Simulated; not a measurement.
# N2Li8H2, PBE: a self-consistent calculation at fixed positions

Program: an electronic-structure code (development build), plane waves with its own PAW datasets. The cell matches entry 8100739 of the Crystallography Open Database, at 0.987 times its volume per atom.

## Input

Lengths are in Å, energies in eV and positions fractional. Keys for the starting density, mixing and convergence are left out.

```yaml
crystal:
  lattice:
    - [0.0, 4.85529, 0.0]
    - [4.85529, 0.0, 0.0]
    - [2.427645, 2.427645, -4.91697]
  atoms:
    - { symbol: "N", position: [0.875, 0.625, 0.75] }
    - { symbol: "N", position: [0.125, 0.375, 0.25] }
    - { symbol: Li, position: [0.8263, 0.9759, 0.4362] }
    - { symbol: Li, position: [0.4759, 0.7375, 0.9362] }
    - { symbol: Li, position: [0.2375, 0.5879, 0.4362] }
    - { symbol: Li, position: [0.0879, 0.3263, 0.9362] }
    - { symbol: Li, position: [0.1737, 0.0241, 0.5638] }
    - { symbol: Li, position: [0.5241, 0.2625, 0.0638] }
    - { symbol: Li, position: [0.7625, 0.4121, 0.5638] }
    - { symbol: Li, position: [0.9121, 0.6737, 0.0638] }
    - { symbol: H, position: [0.375, 0.125, 0.75] }
    - { symbol: H, position: [0.625, 0.875, 0.25] }
kpoints:
  mp_grid: { grid: [4, 4, 4], shift: [0.0, 0.0, 0.0] }
magnetization:
  spin_polarized: false
scf:
  occupations: { method: fermi_dirac }
  lower_state_search: "off"
hamiltonian:
  pseudopotentials: { kind: paw }
  xc: pbe
basis:
  ecutwfc: 420
```

## Result

- Free energy: -2441.9677 eV per cell, -203.4973 eV per atom (its zero depends on the PAW datasets)
- Energy extrapolated to zero smearing: -2441.9677 eV per cell
- Valence electrons: 36
- k-points at the start of the run: 14
- Spin: not polarised

Electrons near each atom are the smooth valence density's integral over a sphere (radii in Å: N 1.02, Li 1.40, H 0.66). The spheres may overlap, only waves up to 11 Å⁻¹ are summed, and the values aren't ionic charges.

| Atom | Electrons |
|---|---|
| N 1 | 4.78 |
| N 2 | 4.78 |
| Li 3 | 3.26 |
| Li 4 | 3.26 |
| Li 5 | 3.26 |
| Li 6 | 3.26 |
| Li 7 | 3.26 |
| Li 8 | 3.26 |
| Li 9 | 3.26 |
| Li 10 | 3.26 |
| H 11 | 0.65 |
| H 12 | 0.65 |

Long-wave Fourier components of the smooth valence density, as the integral over the cell of the density times exp(-iG·r), in electrons:

| h k l | d, Å | Re | Im |
|---|---|---|---|
| 0 1 0 | 4.354 | -6.97 | 0.00 |
| 0 1 1 | 4.354 | -6.97 | 0.00 |
| 1 0 0 | 4.354 | 6.97 | 0.00 |
| 1 0 1 | 4.354 | -6.97 | 0.00 |
| 1 1 0 | 2.815 | -7.71 | 0.00 |
| 1 1 2 | 2.815 | 7.71 | 0.00 |
| 1 -1 1 | 2.815 | 7.71 | 0.00 |
| 1 -1 -1 | 2.815 | -7.71 | 0.00 |
| 0 1 2 | 2.717 | 0.51 | 0.00 |
| 0 1 -1 | 2.717 | 0.51 | 0.00 |
| 1 0 2 | 2.717 | -0.51 | 0.00 |
| 1 0 -1 | 2.717 | 0.51 | 0.00 |
| 0 0 2 | 2.458 | 2.43 | 0.00 |
| 0 2 1 | 2.428 | -3.93 | 0.00 |

This state isn't known to be the ground state.
